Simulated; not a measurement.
# CsF6Bi, PBE: a self-consistent calculation at fixed positions

Program: an electronic-structure code (development build), plane waves with its own PAW datasets. The cell matches entry 1527499 of the Crystallography Open Database, at 1.032 times its volume per atom.

## Input

Lengths are in Å, energies in eV and positions fractional. Keys for the starting density, mixing and convergence are left out.

```yaml
crystal:
  lattice:
    - [4.006168, 2.312958, 2.786636]
    - [-4.006168, 2.312958, 2.786636]
    - [0.0, -4.625926, 2.786636]
  atoms:
    - { symbol: Cs, position: [0.5, 0.5, 0.5] }
    - { symbol: F, position: [0.716, 0.789, 0.103] }
    - { symbol: F, position: [0.103, 0.716, 0.789] }
    - { symbol: F, position: [0.789, 0.103, 0.716] }
    - { symbol: F, position: [0.284, 0.211, 0.897] }
    - { symbol: F, position: [0.897, 0.284, 0.211] }
    - { symbol: F, position: [0.211, 0.897, 0.284] }
    - { symbol: Bi, position: [0.0, 0.0, 0.0] }
kpoints:
  mp_grid: { grid: [4, 4, 4], shift: [0.5, 0.5, 0.5] }
magnetization:
  spin_polarized: false
scf:
  occupations: { method: fermi_dirac }
  lower_state_search: "off"
hamiltonian:
  pseudopotentials: { kind: paw }
  xc: pbe
basis:
  ecutwfc: 420
```

## Result

- Free energy: -22918.4025 eV per cell, -2864.8003 eV per atom (its zero depends on the PAW datasets)
- Energy extrapolated to zero smearing: -22918.4025 eV per cell
- Valence electrons: 66
- k-points at the start of the run: 12
- Spin: not polarised

Electrons near each atom are the smooth valence density's integral over a sphere (radii in Å: Cs 1.40, F 0.96, Bi 1.40). The spheres may overlap, only waves up to 11 Å⁻¹ are summed, and the values aren't ionic charges.

| Atom | Electrons |
|---|---|
| Cs 1 | 6.69 |
| F 2 | 6.70 |
| F 3 | 6.70 |
| F 4 | 6.70 |
| F 5 | 6.70 |
| F 6 | 6.70 |
| F 7 | 6.70 |
| Bi 8 | 13.50 |

Long-wave Fourier components of the smooth valence density, as its integral over the cell times exp(-iG·r), in electrons:

| h k l | d, Å | Re | Im |
|---|---|---|---|
| 1 0 0 | 5.339 | 16.2 | 0.00 |
| 0 0 1 | 5.339 | 16.2 | 0.00 |
| 0 1 0 | 5.339 | 16.2 | 0.00 |
| 1 -1 0 | 4.006 | 11.3 | 0.00 |
| 0 1 -1 | 4.006 | 11.3 | 0.00 |
| 1 0 -1 | 4.006 | 11.3 | 0.00 |
| 0 1 1 | 3.580 | 15.4 | 0.00 |
| 1 0 1 | 3.580 | 15.4 | 0.00 |
| 1 1 0 | 3.580 | 15.4 | 0.00 |
| 1 -1 1 | 3.204 | 11.7 | 0.00 |
| 1 -1 -1 | 3.204 | 11.7 | 0.00 |
| 1 1 -1 | 3.204 | 11.7 | 0.00 |
| 1 1 1 | 2.787 | -19.8 | 0.00 |
| 2 0 0 | 2.670 | -6.38 | 0.00 |

This state isn't known to be the ground state.
